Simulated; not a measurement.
# Li2Cr2V2O8, PBE +U: a self-consistent calculation at fixed positions

Program: an electronic-structure code (development build), plane waves with its own PAW datasets. The cell is a known structure type with other elements put in, at an estimated volume. It was generated, and needn't be a real material.

## Input

Lengths are in Å, energies in eV and positions fractional. Keys for the starting density, mixing and convergence are left out.

```yaml
crystal:
  lattice:
    - [2.90507622, 4.40589795, 0.0]
    - [2.90507622, -4.40589795, 0.0]
    - [0.0, 0.0, -6.41384785]
  atoms:
    - { symbol: Li, position: [0.6637, 0.3363, 0.75] }
    - { symbol: Li, position: [0.3363, 0.6637, 0.25] }
    - { symbol: Cr, position: [0.0, 0.0, 0.0], spin: 3.0 }
    - { symbol: Cr, position: [0.0, 0.0, 0.5], spin: -3.0 }
    - { symbol: V, position: [0.35663, 0.64337, 0.75], spin: 2.0 }
    - { symbol: V, position: [0.64337, 0.35663, 0.25], spin: -2.0 }
    - { symbol: O, position: [0.72025, 0.76075, 0.75] }
    - { symbol: O, position: [0.27975, 0.23925, 0.25] }
    - { symbol: O, position: [0.76075, 0.72025, 0.25] }
    - { symbol: O, position: [0.23925, 0.27975, 0.75] }
    - { symbol: O, position: [0.246, 0.754, 0.96772] }
    - { symbol: O, position: [0.754, 0.246, 0.46772] }
    - { symbol: O, position: [0.754, 0.246, 0.03228] }
    - { symbol: O, position: [0.246, 0.754, 0.53228] }
kpoints:
  mp_grid: { grid: [4, 4, 3], shift: [0.5, 0.5, 0.5] }
magnetization:
  spin_polarized: true
scf:
  occupations: { method: fermi_dirac }
hamiltonian:
  pseudopotentials: { kind: paw }
  xc: pbe
  hubbard:
    projectors: all-electron-ortho-atomic
    sites:
      - { species: Cr, l: d, u: 5.47, j: 0.66 }
      - { species: V, l: d, u: 2.39, j: 0.78 }
basis:
  ecutwfc: 420
```

## Result

- Free energy: -17531.6972 eV per cell, -1252.2641 eV per atom (its zero depends on the PAW datasets)
- Energy extrapolated to zero smearing: -17531.6964 eV per cell
- Valence electrons: 108
- k-points at the start of the run: 16
- Spin: collinear
- Total spin moment of the cell: about 0.0 μB

Electrons near each atom are the smooth valence density's integral over a sphere (radii in Å: Li 1.40, Cr 1.40, V 1.40, O 0.95). The spheres may overlap, only waves up to 11 Å⁻¹ are summed, and the values aren't ionic charges. The spin moments are the program's own, from other spheres that don't overlap.

| Atom | Electrons | Spin moment, μB |
|---|---|---|
| Li 1 | 3.21 | 0.00 |
| Li 2 | 3.21 | 0.00 |
| Cr 3 | 12.99 | 3.23 |
| Cr 4 | 12.99 | -3.23 |
| V 5 | 14.52 | 0.00 |
| V 6 | 14.52 | 0.00 |
| O 7 | 5.72 | 0.00 |
| O 8 | 5.72 | 0.00 |
| O 9 | 5.72 | 0.00 |
| O 10 | 5.72 | 0.00 |
| O 11 | 5.73 | -0.01 |
| O 12 | 5.73 | 0.01 |
| O 13 | 5.73 | -0.01 |
| O 14 | 5.73 | 0.01 |

Long-wave Fourier components of the smooth valence density, as its integral over the cell times exp(-iG·r), in electrons:

| h k l | d, Å | Re | Im |
|---|---|---|---|
| 0 1 0 | 4.851 | 7.02 | 0.00 |
| 1 0 0 | 4.851 | 7.02 | 0.00 |
| 1 -1 0 | 4.406 | 15.1 | 0.00 |
| 0 1 1 | 3.869 | -15.5 | 0.00 |
| 0 1 -1 | 3.869 | 15.5 | 0.00 |
| 1 0 1 | 3.869 | 15.5 | 0.00 |
| 1 0 -1 | 3.869 | -15.5 | 0.00 |
| 1 -1 1 | 3.632 | -19.1 | 0.00 |
| 1 -1 -1 | 3.632 | 19.1 | 0.00 |
| 0 0 2 | 3.207 | -2.99 | 0.00 |
| 1 1 0 | 2.905 | 37.8 | 0.00 |
| 0 1 2 | 2.675 | 29.8 | 0.00 |
| 0 1 -2 | 2.675 | 29.8 | 0.00 |
| 1 0 2 | 2.675 | 29.8 | 0.00 |

This state isn't known to be the ground state.
